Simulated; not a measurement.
# I8Zr4Be, r2SCAN: a self-consistent calculation at fixed positions

Program: an electronic-structure code (development build), plane waves with its own PAW datasets. The cell is a crystal's, with a point defect. It was generated, and needn't be a real material.

## Input

Lengths are in Å, energies in eV and positions fractional. Keys for the starting density, mixing and convergence are left out.

```yaml
crystal:
  lattice:
    - [3.765322, -0.016251, 0.048035]
    - [-0.029649, 6.66514, 0.14031]
    - [0.190975, 0.305761, 14.575176]
  atoms:
    - { symbol: I, position: [0.975729, 0.208492, 0.865439] }
    - { symbol: I, position: [0.505862, 0.726466, 0.36915] }
    - { symbol: Zr, position: [0.013042, 0.493426, 0.017233] }
    - { symbol: Zr, position: [0.54956, 0.479506, 0.517809] }
    - { symbol: I, position: [0.027807, 0.890051, 0.104575] }
    - { symbol: I, position: [0.489119, 0.144506, 0.600845] }
    - { symbol: I, position: [0.023176, 0.618624, 0.660728] }
    - { symbol: I, position: [0.463268, 0.363711, 0.152178] }
    - { symbol: I, position: [0.937832, 0.258779, 0.381923] }
    - { symbol: I, position: [0.523361, 0.729244, 0.904193] }
    - { symbol: Zr, position: [0.94883, 0.898455, 0.510216] }
    - { symbol: Zr, position: [0.48713, 0.113751, 0.010027] }
    - { symbol: Be, position: [0.015779, 0.02136, 0.71176] }
kpoints:
  mp_grid: { grid: [5, 3, 2], shift: [0.5, 0.0, 0.5] }
magnetization:
  spin_polarized: false
scf:
  occupations: { method: fermi_dirac, width: 0.1462 }
  lower_state_search: "off"
hamiltonian:
  pseudopotentials: { kind: paw }
  xc: r2scan
basis:
  ecutwfc: 500
```

## Result

- Free energy: -77102.8315 eV per cell, -5930.9870 eV per atom (its zero depends on the PAW datasets)
- Energy extrapolated to zero smearing: -77102.6287 eV per cell
- Valence electrons: 186
- k-points at the start of the run: 15
- Spin: not polarised

Electrons near each atom are the smooth valence density's integral over a sphere (radii in Å: I 1.40, Zr 1.40, Be 1.31). The spheres may overlap, only waves up to 11 Å⁻¹ are summed, and the values aren't ionic charges.

| Atom | Electrons |
|---|---|
| I 1 | 15.22 |
| I 2 | 15.22 |
| Zr 3 | 10.12 |
| Zr 4 | 10.28 |
| I 5 | 15.31 |
| I 6 | 15.40 |
| I 7 | 15.18 |
| I 8 | 15.27 |
| I 9 | 15.18 |
| I 10 | 15.22 |
| Zr 11 | 10.11 |
| Zr 12 | 10.28 |
| Be 13 | 1.50 |

Long-wave Fourier components of the smooth valence density, as its integral over the cell times exp(-iG·r), in electrons:

| h k l | d, Å | Re | Im |
|---|---|---|---|
| 0 0 1 | 14.562 | 1.24 | 0.46 |
| 0 0 2 | 7.281 | 40.2 | -5.42 |
| 0 1 0 | 6.660 | -4.20 | -5.65 |
| 0 1 1 | 6.156 | 1.63 | -0.63 |
| 0 1 -1 | 5.963 | 6.47 | -5.22 |
| 0 1 2 | 5.021 | 3.82 | 0.68 |
| 0 0 3 | 4.854 | 4.89 | -0.92 |
| 0 1 -2 | 4.814 | 9.95 | 0.79 |
| 0 1 3 | 4.004 | -2.48 | 11.7 |
| 0 1 -3 | 3.846 | -10.1 | 9.81 |
| 1 0 0 | 3.764 | -0.13 | 4.62 |
| 1 0 1 | 3.668 | 2.69 | 0.19 |
| 0 0 4 | 3.640 | -51.7 | 0.12 |
| 1 0 -1 | 3.622 | 4.53 | -16.8 |

This state isn't known to be the ground state.
